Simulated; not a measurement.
# Ga8Se7, LDA: a self-consistent calculation at fixed positions

Program: an electronic-structure code (development build), plane waves with its own PAW datasets. The cell is a crystal's, with a point defect. It was generated, and needn't be a real material.

## Input

Lengths are in Å, energies in eV and positions fractional. Keys for the starting density, mixing and convergence are left out.

```yaml
crystal:
  lattice:
    - [3.794089, 0.000277, 0.017102]
    - [-1.896805, 3.10729, -0.054413]
    - [0.145701, -0.451156, 30.784466]
  atoms:
    - { symbol: Ga, position: [0.958153, 0.913227, 0.040785] }
    - { symbol: Ga, position: [0.977597, 0.033772, 0.544662] }
    - { symbol: Se, position: [0.728431, 0.293833, 0.92195] }
    - { symbol: Ga, position: [0.403454, 0.6873, 0.210238] }
    - { symbol: Ga, position: [0.714723, 0.31675, 0.711456] }
    - { symbol: Ga, position: [0.375819, 0.706453, 0.282443] }
    - { symbol: Ga, position: [0.704738, 0.344421, 0.786887] }
    - { symbol: Ga, position: [0.957639, 0.949838, 0.960822] }
    - { symbol: Ga, position: [0.965773, 0.974948, 0.463518] }
    - { symbol: Se, position: [0.988334, 0.952853, 0.174504] }
    - { symbol: Se, position: [0.014507, 0.028496, 0.680748] }
    - { symbol: Se, position: [0.009009, 0.942251, 0.327198] }
    - { symbol: Se, position: [0.038812, 0.046988, 0.826645] }
    - { symbol: Se, position: [0.692486, 0.384248, 0.071129] }
    - { symbol: Se, position: [0.392906, 0.699027, 0.576894] }
kpoints:
  mp_grid: { grid: [6, 6, 1], shift: [0.5, 0.5, 0.0] }
magnetization:
  spin_polarized: false
scf:
  occupations: { method: methfessel_paxton, width: 0.0123 }
  lower_state_search: "off"
hamiltonian:
  pseudopotentials: { kind: paw }
  xc: lda
basis:
  ecutwfc: 420
```

## Result

- Free energy: -67340.1677 eV per cell, -4489.3445 eV per atom (its zero depends on the PAW datasets)
- Energy extrapolated to zero smearing: -67340.1677 eV per cell
- Valence electrons: 216
- k-points at the start of the run: 18
- Spin: not polarised

Electrons near each atom are the smooth valence density's integral over a sphere (radii in Å: Ga 1.40, Se 1.40). The spheres may overlap, only waves up to 11 Å⁻¹ are summed, and the values aren't ionic charges.

| Atom | Electrons |
|---|---|
| Ga 1 | 12.83 |
| Ga 2 | 12.50 |
| Se 3 | 15.16 |
| Ga 4 | 12.47 |
| Ga 5 | 12.59 |
| Ga 6 | 12.21 |
| Ga 7 | 12.25 |
| Ga 8 | 12.27 |
| Ga 9 | 11.64 |
| Se 10 | 15.19 |
| Se 11 | 15.32 |
| Se 12 | 14.98 |
| Se 13 | 15.08 |
| Se 14 | 15.58 |
| Se 15 | 15.30 |

Long-wave Fourier components of the smooth valence density, as its integral over the cell times exp(-iG·r), in electrons:

| h k l | d, Å | Re | Im |
|---|---|---|---|
| 0 0 1 | 30.773 | 15.3 | 8.78 |
| 0 0 2 | 15.387 | -10.6 | -13.6 |
| 0 0 3 | 10.258 | 2.03 | 15.2 |
| 0 0 4 | 7.693 | 22.4 | -13.7 |
| 0 0 5 | 6.155 | -9.43 | 9.44 |
| 0 0 6 | 5.129 | 6.99 | -11.9 |
| 0 0 7 | 4.396 | -9.18 | -5.95 |
| 0 0 8 | 3.847 | -98.2 | 10.4 |
| 0 0 9 | 3.419 | -10.2 | -20.7 |
| 1 0 0 | 3.239 | 48.5 | 25.8 |
| 1 -1 0 | 3.237 | 42.6 | -4.91 |
| 1 -1 1 | 3.228 | 5.43 | -38.9 |
| 1 0 -1 | 3.223 | 25.5 | 20.6 |
| 1 0 1 | 3.218 | -21.0 | 33.9 |

This state isn't known to be the ground state.
